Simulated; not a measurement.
# Co4V2Ga2Ag2B, r2SCAN: a self-consistent calculation at fixed positions

Program: an electronic-structure code (development build), plane waves with its own PAW datasets. The cell is a stack of two films. It was generated, and needn't be a real material.

## Input

Lengths are in Å, energies in eV and positions fractional. Keys for the starting density, mixing and convergence are left out.

```yaml
crystal:
  lattice:
    - [4.257006, -0.02652, 0.044873]
    - [-0.02652, 4.265294, 0.049594]
    - [0.102922, 0.113752, 9.595075]
  atoms:
    - { symbol: Co, position: [0.459698, 0.320005, 0.226427] }
    - { symbol: Co, position: [0.931575, 0.862364, 0.520815] }
    - { symbol: Co, position: [0.976734, 0.858525, 0.219375] }
    - { symbol: Co, position: [0.474374, 0.359983, 0.509882] }
    - { symbol: V, position: [0.919501, 0.351934, 0.062102] }
    - { symbol: V, position: [0.487239, 0.818113, 0.372328] }
    - { symbol: Ga, position: [0.464543, 0.859156, 0.078488] }
    - { symbol: Ga, position: [0.020155, 0.338404, 0.368115] }
    - { symbol: Ag, position: [0.839207, 0.679483, 0.849628] }
    - { symbol: Ag, position: [0.337168, 0.2258, 0.887987] }
    - { symbol: B, position: [0.94469, 0.16743, 0.708316] }
kpoints:
  mp_grid: { grid: [4, 4, 2], shift: [0.0, 0.5, 0.5] }
magnetization:
  spin_polarized: false
scf:
  occupations: { method: fermi_dirac, width: 0.0303 }
  lower_state_search: "off"
hamiltonian:
  pseudopotentials: { kind: paw }
  xc: r2scan
basis:
  ecutwfc: 500
```

## Result

- Free energy: -49298.2653 eV per cell, -4481.6605 eV per atom (its zero depends on the PAW datasets)
- Energy extrapolated to zero smearing: -49298.2435 eV per cell
- Valence electrons: 161
- k-points at the start of the run: 16
- Spin: not polarised

Electrons near each atom are the smooth valence density's integral over a sphere (radii in Å: Co 1.39, V 1.40, Ga 1.40, Ag 1.40, B 1.15). The spheres may overlap, only waves up to 11 Å⁻¹ are summed, and the values aren't ionic charges.

| Atom | Electrons |
|---|---|
| Co 1 | 16.87 |
| Co 2 | 16.48 |
| Co 3 | 16.81 |
| Co 4 | 16.46 |
| V 5 | 12.09 |
| V 6 | 12.26 |
| Ga 7 | 12.28 |
| Ga 8 | 12.38 |
| Ag 9 | 18.10 |
| Ag 10 | 18.18 |
| B 11 | 2.21 |

Long-wave Fourier components of the smooth valence density, as its integral over the cell times exp(-iG·r), in electrons:

| h k l | d, Å | Re | Im |
|---|---|---|---|
| 0 0 1 | 9.591 | 1.98 | -28.7 |
| 0 0 2 | 4.796 | 9.14 | 19.1 |
| 0 1 0 | 4.264 | -0.81 | -4.67 |
| 1 0 0 | 4.256 | 0.11 | 3.17 |
| 0 1 1 | 3.931 | -2.13 | -7.69 |
| 1 0 1 | 3.922 | -6.42 | 2.27 |
| 0 1 -1 | 3.863 | 1.50 | 1.79 |
| 1 0 -1 | 3.860 | 4.46 | -6.93 |
| 0 1 2 | 3.225 | 2.93 | -13.0 |
| 1 0 2 | 3.218 | -1.11 | 0.34 |
| 0 0 3 | 3.197 | -37.8 | 15.4 |
| 1 0 -2 | 3.150 | -10.5 | 1.21 |
| 0 1 -2 | 3.150 | -4.87 | 5.34 |
| 1 -1 0 | 3.032 | 32.7 | -25.0 |

This state isn't known to be the ground state.
